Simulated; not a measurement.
# Ni4Sc4, a composed functional +U: a self-consistent calculation at fixed positions

Program: an electronic-structure code (development build), plane waves with its own PAW datasets. The cell is a known structure type with other elements put in, then strained and with its atoms displaced. It was generated, and needn't be a real material.

## Input

Lengths are in Å, energies in eV and positions fractional. Keys for the starting density, mixing and convergence are left out.

```yaml
crystal:
  lattice:
    - [5.779434, 0.002572, 0.002301]
    - [0.002382, 5.355174, -0.01965]
    - [0.001357, -0.012518, 3.404287]
  atoms:
    - { symbol: Ni, position: [0.188204, 0.999304, 0.256579], spin: 2.0 }
    - { symbol: Ni, position: [0.809275, 0.00276, 0.756983], spin: 2.0 }
    - { symbol: Ni, position: [0.686401, 0.497759, 0.758257], spin: 2.0 }
    - { symbol: Ni, position: [0.309971, 0.503703, 0.25775], spin: 2.0 }
    - { symbol: Sc, position: [0.579109, 0.181393, 0.245594] }
    - { symbol: Sc, position: [0.419843, 0.810569, 0.747969] }
    - { symbol: Sc, position: [0.082914, 0.312506, 0.748127] }
    - { symbol: Sc, position: [0.921757, 0.684267, 0.256849] }
kpoints:
  mp_grid: { grid: [3, 4, 5], shift: [0.5, 0.5, 0.0] }
magnetization:
  spin_polarized: true
scf:
  occupations: { method: fermi_dirac, width: 0.115 }
hamiltonian:
  pseudopotentials: { kind: paw }
  xc: { exchange: { rpbe: 0.74, pbe: 0.26 }, correlation: lda }
  hubbard:
    sites: [{ species: Ni, l: d, u: 5.11, j: 0.46 }]
    projectors: all-electron-ortho-atomic
basis:
  ecutwfc: 420
```

## Result

- Free energy: -32128.8789 eV per cell, -4016.1099 eV per atom (its zero depends on the PAW datasets)
- Energy extrapolated to zero smearing: -32128.7610 eV per cell
- Valence electrons: 116
- k-points at the start of the run: 30
- Spin: collinear, with every site's spin moment under 0.01 μB

Electrons near each atom are the smooth valence density's integral over a sphere (radii in Å: Ni 1.38, Sc 1.40). The spheres may overlap, only waves up to 11 Å⁻¹ are summed, and the values aren't ionic charges.

| Atom | Electrons |
|---|---|
| Ni 1 | 18.27 |
| Ni 2 | 18.26 |
| Ni 3 | 18.24 |
| Ni 4 | 18.28 |
| Sc 5 | 10.22 |
| Sc 6 | 10.24 |
| Sc 7 | 10.22 |
| Sc 8 | 10.20 |

Long-wave Fourier components of the smooth valence density, as the integral over the cell of the density times exp(-iG·r), in electrons:

| h k l | d, Å | Re | Im |
|---|---|---|---|
| 1 0 0 | 5.779 | -0.30 | -0.34 |
| 0 1 0 | 5.355 | 0.05 | 0.05 |
| 1 1 0 | 3.930 | 12.9 | 0.20 |
| 1 -1 0 | 3.926 | 11.4 | 0.56 |
| 0 0 1 | 3.404 | -0.20 | 0.01 |
| 1 0 1 | 2.934 | -38.8 | 1.82 |
| 1 0 -1 | 2.932 | 38.0 | 2.94 |
| 2 0 0 | 2.890 | -25.8 | -0.90 |
| 0 1 -1 | 2.882 | -0.64 | -0.26 |
| 0 1 1 | 2.863 | 0.97 | -0.61 |
| 0 2 0 | 2.678 | 35.9 | -1.14 |
| 1 -1 1 | 2.580 | -18.0 | 0.32 |
| 1 1 -1 | 2.579 | -17.5 | -0.46 |
| 1 1 1 | 2.567 | 17.9 | 0.34 |

This state isn't known to be the ground state.
